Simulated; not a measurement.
# Na4Fe2F10, a composed functional: a self-consistent calculation at fixed positions

Program: an electronic-structure code (development build), plane waves with its own PAW datasets. The cell is a known structure type with other elements put in, then strained and with its atoms displaced. It was generated, and needn't be a real material.

## Input

Lengths are in Å, energies in eV and positions fractional. Keys for the starting density, mixing and convergence are left out.

```yaml
crystal:
  lattice:
    - [0.044265, 5.223764, 0.001633]
    - [5.842752, -2.561324, -0.011691]
    - [3.110368, 0.024885, -5.826807]
  atoms:
    - { symbol: Na, position: [0.470182, 0.956932, 0.245425], spin: 0.6 }
    - { symbol: Na, position: [0.516241, 0.041143, 0.751548], spin: 0.6 }
    - { symbol: Na, position: [0.160686, 0.331168, 0.231033], spin: 0.6 }
    - { symbol: Na, position: [0.834154, 0.672476, 0.76617], spin: 0.6 }
    - { symbol: Fe, position: [0.191095, 0.380456, 0.718455], spin: -2.09 }
    - { symbol: Fe, position: [0.811364, 0.623712, 0.285097], spin: -0.37 }
    - { symbol: F, position: [0.501666, 0.499448, 0.509724], spin: 0.6 }
    - { symbol: F, position: [0.998425, 0.498081, 0.503426], spin: 0.6 }
    - { symbol: F, position: [0.056867, 0.111634, 0.675336], spin: 0.6 }
    - { symbol: F, position: [0.941463, 0.882187, 0.328758], spin: 0.6 }
    - { symbol: F, position: [0.336768, 0.679732, 0.698699], spin: 0.6 }
    - { symbol: F, position: [0.660844, 0.318828, 0.307415], spin: 0.6 }
    - { symbol: F, position: [0.372539, 0.280637, 0.905805], spin: 0.6 }
    - { symbol: F, position: [0.085212, 0.712054, 0.096294], spin: 0.6 }
    - { symbol: F, position: [0.626633, 0.718487, 0.092296], spin: 0.6 }
    - { symbol: F, position: [0.90637, 0.281074, 0.911904], spin: 0.6 }
kpoints:
  mp_grid: { grid: [4, 4, 3], shift: [0.5, 0.0, 0.5] }
magnetization:
  spin_polarized: true
scf:
  occupations: { method: gaussian, width: 0.0517 }
  lower_state_search: "off"
hamiltonian:
  pseudopotentials: { kind: paw }
  xc: { exchange: { b88: 0.49, pbe: 0.51 }, correlation: lyp }
basis:
  ecutwfc: 420
```

## Result

- Free energy: -23029.9271 eV per cell, -1439.3704 eV per atom (its zero depends on the PAW datasets)
- Valence electrons: 138
- Spin: collinear
- Total spin moment of the cell: about -2.0 μB

Electrons near each atom are the smooth valence density's integral over a sphere (radii in Å: Na 1.40, Fe 1.40, F 0.96). The spheres may overlap, only waves up to 11 Å⁻¹ are summed, and the values aren't ionic charges. The spin moments are the program's own, from other spheres that don't overlap.

| Atom | Electrons | Spin moment, μB |
|---|---|---|
| Na 1 | 8.24 | 0.00 |
| Na 2 | 8.24 | 0.00 |
| Na 3 | 8.24 | 0.00 |
| Na 4 | 8.25 | 0.00 |
| Fe 5 | 19.75 | -0.75 |
| Fe 6 | 19.80 | -0.74 |
| F 7 | 6.86 | -0.01 |
| F 8 | 6.86 | -0.01 |
| F 9 | 6.79 | -0.02 |
| F 10 | 6.83 | -0.03 |
| F 11 | 6.82 | -0.02 |
| F 12 | 6.80 | -0.02 |
| F 13 | 6.87 | -0.02 |
| F 14 | 6.86 | -0.02 |
| F 15 | 6.84 | -0.01 |
| F 16 | 6.83 | -0.01 |

Long-wave Fourier components of the smooth valence density, as its integral over the cell times exp(-iG·r), in electrons:

| h k l | d, Å | Re | Im |
|---|---|---|---|
| 0 0 1 | 5.821 | -5.45 | 0.58 |
| 0 1 1 | 5.305 | 29.3 | -0.70 |
| 0 1 0 | 5.168 | -26.4 | 0.42 |
| 1 0 0 | 4.691 | 9.95 | -0.16 |
| 1 -1 0 | 4.633 | 9.37 | -0.60 |
| 1 0 1 | 4.107 | 20.9 | -1.31 |
| 1 -1 -1 | 4.071 | 20.4 | 0.07 |
| 1 0 -1 | 3.322 | -24.7 | 0.47 |
| 1 -1 1 | 3.300 | -24.5 | 1.61 |
| 0 1 2 | 3.285 | 6.12 | -0.18 |
| 0 1 -1 | 3.188 | -8.41 | -0.09 |
| 1 1 1 | 3.137 | -10.3 | 0.34 |
| 1 -2 -1 | 3.087 | -8.82 | -0.44 |
| 0 2 1 | 2.931 | -18.0 | 0.93 |

This state isn't known to be the ground state.
